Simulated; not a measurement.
# C2H4Cl2OF, r2SCAN: a self-consistent calculation at fixed positions

Program: an electronic-structure code (development build), plane waves with its own PAW datasets. The cell is a crystal's, with a point defect. It was generated, and needn't be a real material.

## Input

Lengths are in Å, energies in eV and positions fractional. Keys for the starting density, mixing and convergence are left out.

```yaml
crystal:
  lattice:
    - [6.619587, 0.049119, 0.091103]
    - [0.030104, 4.157993, 0.047501]
    - [-1.470012, 0.043236, 4.684843]
  atoms:
    - { symbol: C, position: [0.195432, 0.853848, 0.350264] }
    - { symbol: C, position: [0.836613, 0.35226, 0.680474] }
    - { symbol: H, position: [0.14937, 0.596099, 0.31276] }
    - { symbol: H, position: [0.864971, 0.125679, 0.726197] }
    - { symbol: H, position: [0.275383, 0.877329, 0.604506] }
    - { symbol: H, position: [0.724156, 0.381256, 0.43278] }
    - { symbol: Cl, position: [0.361879, 0.944425, 0.141495] }
    - { symbol: Cl, position: [0.635765, 0.516218, 0.87101] }
    - { symbol: O, position: [0.027431, 0.088326, 0.268542] }
    - { symbol: F, position: [0.989197, 0.552977, 0.755358] }
kpoints:
  mp_grid: { grid: [3, 4, 4], shift: [0.5, 0.5, 0.5] }
magnetization:
  spin_polarized: false
scf:
  occupations: { method: fermi_dirac }
  lower_state_search: "off"
hamiltonian:
  pseudopotentials: { kind: paw }
  xc: r2scan
basis:
  ecutwfc: 500
```

## Result

- Free energy: -4109.2491 eV per cell, -410.9249 eV per atom (its zero depends on the PAW datasets)
- Energy extrapolated to zero smearing: -4109.1817 eV per cell
- Valence electrons: 39
- k-points at the start of the run: 24
- Spin: not polarised

Electrons near each atom are the smooth valence density's integral over a sphere (radii in Å: C 1.06, H 0.66, Cl 1.28, O 0.95, F 0.96). The spheres may overlap, only waves up to 11 Å⁻¹ are summed, and the values aren't ionic charges.

| Atom | Electrons |
|---|---|
| C 1 | 4.48 |
| C 2 | 4.86 |
| H 3 | 0.81 |
| H 4 | 1.05 |
| H 5 | 0.71 |
| H 6 | 0.73 |
| Cl 7 | 6.36 |
| Cl 8 | 6.21 |
| O 9 | 5.60 |
| F 10 | 6.92 |

Long-wave Fourier components of the smooth valence density, as its integral over the cell times exp(-iG·r), in electrons:

| h k l | d, Å | Re | Im |
|---|---|---|---|
| 1 0 0 | 6.342 | 8.06 | -0.83 |
| 0 0 1 | 4.704 | 1.63 | 1.22 |
| 1 0 -1 | 4.434 | 5.95 | -0.83 |
| 0 1 0 | 4.157 | -1.79 | 1.27 |
| 1 1 0 | 3.510 | 4.09 | -12.2 |
| 1 -1 0 | 3.444 | -6.84 | -7.55 |
| 1 0 1 | 3.347 | -14.5 | 2.41 |
| 2 0 0 | 3.171 | 4.17 | -0.20 |
| 0 1 1 | 3.151 | -0.97 | -14.3 |
| 0 1 -1 | 3.080 | -1.03 | 16.0 |
| 2 0 -1 | 3.068 | 2.61 | -1.67 |
| 1 -1 -1 | 3.043 | -0.49 | 4.16 |
| 1 1 -1 | 3.022 | 0.41 | 4.43 |
| 1 1 1 | 2.642 | -4.88 | -7.25 |

This state isn't known to be the ground state.
